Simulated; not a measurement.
# Br4Zn8N4, a composed functional: a self-consistent calculation at fixed positions

Program: an electronic-structure code (development build), plane waves with its own PAW datasets. The cell matches entry 4003882 of the Crystallography Open Database, at 0.969 times its volume per atom.

## Input

Lengths are in Å, energies in eV and positions fractional. Keys for the starting density, mixing and convergence are left out.

```yaml
crystal:
  lattice:
    - [6.15777116, 0.0, 0.0]
    - [0.0, 7.57103011, 0.0]
    - [0.0, 0.0, 6.03109248]
  atoms:
    - { symbol: Br, position: [0.41911, 0.37961, 0.37573] }
    - { symbol: Br, position: [0.58089, 0.62039, 0.87573] }
    - { symbol: Br, position: [0.08089, 0.87961, 0.87573] }
    - { symbol: Br, position: [0.91911, 0.12039, 0.37573] }
    - { symbol: Zn, position: [0.63142, 0.68223, 0.344] }
    - { symbol: Zn, position: [0.36858, 0.31777, 0.844] }
    - { symbol: Zn, position: [0.86858, 0.18223, 0.844] }
    - { symbol: Zn, position: [0.13142, 0.81777, 0.344] }
    - { symbol: Zn, position: [0.482, 0.96882, 0.6555] }
    - { symbol: Zn, position: [0.518, 0.03118, 0.1555] }
    - { symbol: Zn, position: [0.018, 0.46882, 0.1555] }
    - { symbol: Zn, position: [0.982, 0.53118, 0.6555] }
    - { symbol: "N", position: [0.432, 0.8735, 0.3745] }
    - { symbol: "N", position: [0.568, 0.1265, 0.8745] }
    - { symbol: "N", position: [0.068, 0.3735, 0.8745] }
    - { symbol: "N", position: [0.932, 0.6265, 0.3745] }
kpoints:
  mp_grid: { grid: [3, 3, 3], shift: [0.5, 0.0, 0.5] }
magnetization:
  spin_polarized: false
scf:
  occupations: { method: fermi_dirac }
  lower_state_search: "off"
hamiltonian:
  pseudopotentials: { kind: paw }
  xc: { exchange: { b88: 0.46, rpbe: 0.54 }, correlation: pbesol }
basis:
  ecutwfc: 420
```

## Result

- Free energy: -39399.3710 eV per cell, -2462.4607 eV per atom (its zero depends on the PAW datasets)
- Energy extrapolated to zero smearing: -39399.3710 eV per cell
- Valence electrons: 144
- k-points at the start of the run: 8
- Spin: not polarised

Electrons near each atom are the smooth valence density's integral over a sphere (radii in Å: Br 1.40, Zn 1.40, N 1.02). The spheres may overlap, only waves up to 11 Å⁻¹ are summed, and the values aren't ionic charges.

| Atom | Electrons |
|---|---|
| Br 1 | 6.10 |
| Br 2 | 6.10 |
| Br 3 | 6.10 |
| Br 4 | 6.10 |
| Zn 5 | 11.66 |
| Zn 6 | 11.66 |
| Zn 7 | 11.66 |
| Zn 8 | 11.66 |
| Zn 9 | 11.76 |
| Zn 10 | 11.76 |
| Zn 11 | 11.76 |
| Zn 12 | 11.76 |
| N 13 | 5.04 |
| N 14 | 5.04 |
| N 15 | 5.04 |
| N 16 | 5.04 |

Long-wave Fourier components of the smooth valence density, as its integral over the cell times exp(-iG·r), in electrons:

| h k l | d, Å | Re | Im |
|---|---|---|---|
| 1 1 0 | 4.777 | -26.7 | 0.00 |
| 1 -1 0 | 4.777 | -26.7 | 0.00 |
| 0 1 1 | 4.717 | 23.4 | -24.1 |
| 0 1 -1 | 4.717 | -23.4 | -24.1 |
| 0 2 0 | 3.785 | 10.5 | 0.00 |
| 1 1 1 | 3.745 | -5.32 | 7.86 |
| 1 1 -1 | 3.745 | 5.32 | 7.86 |
| 1 -1 1 | 3.745 | -5.32 | 7.86 |
| 1 -1 -1 | 3.745 | 5.32 | 7.86 |
| 1 2 0 | 3.225 | 33.3 | 0.00 |
| 1 -2 0 | 3.225 | -33.3 | 0.00 |
| 2 0 0 | 3.079 | 46.2 | 0.00 |
| 0 0 2 | 3.015 | -25.3 | 25.9 |
| 2 1 0 | 2.852 | 27.0 | 0.00 |

This state isn't known to be the ground state.
